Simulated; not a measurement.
# Fe2Ir, PBE: a self-consistent calculation at fixed positions

Program: an electronic-structure code (development build), plane waves with its own PAW datasets. The cell is a known structure type with other elements put in, at an estimated volume. It was generated, and needn't be a real material.

## Input

Lengths are in Å, energies in eV and positions fractional. Keys for the starting density, mixing and convergence are left out.

```yaml
crystal:
  lattice:
    - [2.5210886, 0.0, 0.0]
    - [-1.2605443, 2.18332677, 0.0]
    - [0.0, 0.0, 6.17525527]
  atoms:
    - { symbol: Fe, position: [0.0, 0.0, 0.0], spin: 2.32, spin_axis: [0.0, 0.0, 1.0] }
    - { symbol: Fe, position: [0.333333333, 0.666666667, 0.333333333], spin: 2.32, spin_axis: [0.86603, 0.0, -0.5] }
    - { symbol: Ir, position: [0.666666667, 0.333333333, 0.666666667] }
kpoints:
  mp_grid: { grid: [8, 8, 3], shift: [0.0, 0.0, 0.5] }
magnetization:
  noncollinear: true
  spin_orbit: false
scf:
  occupations: { method: fermi_dirac }
hamiltonian:
  pseudopotentials: { kind: paw }
  xc: pbe
basis:
  ecutwfc: 420
```

## Result

The moments were held by a constraint that the input above leaves out: spin_locking {"lock_directions": true}.

- Free energy: -20895.7265 eV per cell, -6965.2422 eV per atom (its zero depends on the PAW datasets)
- Energy extrapolated to zero smearing: -20895.6731 eV per cell
- Valence electrons: 49
- k-points at the start of the run: 25
- Spin: spinor wavefunctions
- Total spin moment of the cell: about (1.6, 0.0, 0.9) μB

Electrons near each atom are the smooth valence density's integral over a sphere (radii in Å: Fe 1.40, Ir 1.40). The spheres may overlap, only waves up to 11 Å⁻¹ are summed, and the values aren't ionic charges. The spin moments are the program's own, under a smooth weight round each atom that overlaps its neighbours', so an atom can show some of a neighbour's spin and they needn't add up to the total.

| Atom | Electrons | Spin moment (x, y, z), μB |
|---|---|---|
| Fe 1 | 16.26 | 0.01, 0.00, 1.72 |
| Fe 2 | 16.26 | 1.49, 0.00, -0.85 |
| Ir 3 | 16.81 | 0.03, 0.00, 0.02 |

Long-wave Fourier components of the smooth valence density, as its integral over the cell times exp(-iG·r), in electrons:

| h k l | d, Å | Re | Im |
|---|---|---|---|
| 0 0 1 | 6.175 | -0.08 | 0.14 |
| 0 0 2 | 3.088 | 0.73 | 1.27 |
| 0 1 0 | 2.183 | 1.23 | 2.12 |
| 1 0 0 | 2.183 | 1.23 | -2.12 |
| 1 -1 0 | 2.183 | 1.23 | 2.12 |
| 0 1 1 | 2.058 | 23.1 | 0.00 |
| 0 1 -1 | 2.058 | 1.31 | -2.27 |
| 1 0 1 | 2.058 | 1.31 | 2.27 |
| 1 0 -1 | 2.058 | 23.1 | 0.00 |
| 1 -1 1 | 2.058 | 23.1 | 0.00 |
| 1 -1 -1 | 2.058 | 1.31 | -2.27 |
| 0 0 3 | 2.058 | 23.1 | 0.00 |
| 0 1 2 | 1.783 | 1.45 | -2.51 |
| 0 1 -2 | 1.783 | 19.2 | 0.00 |
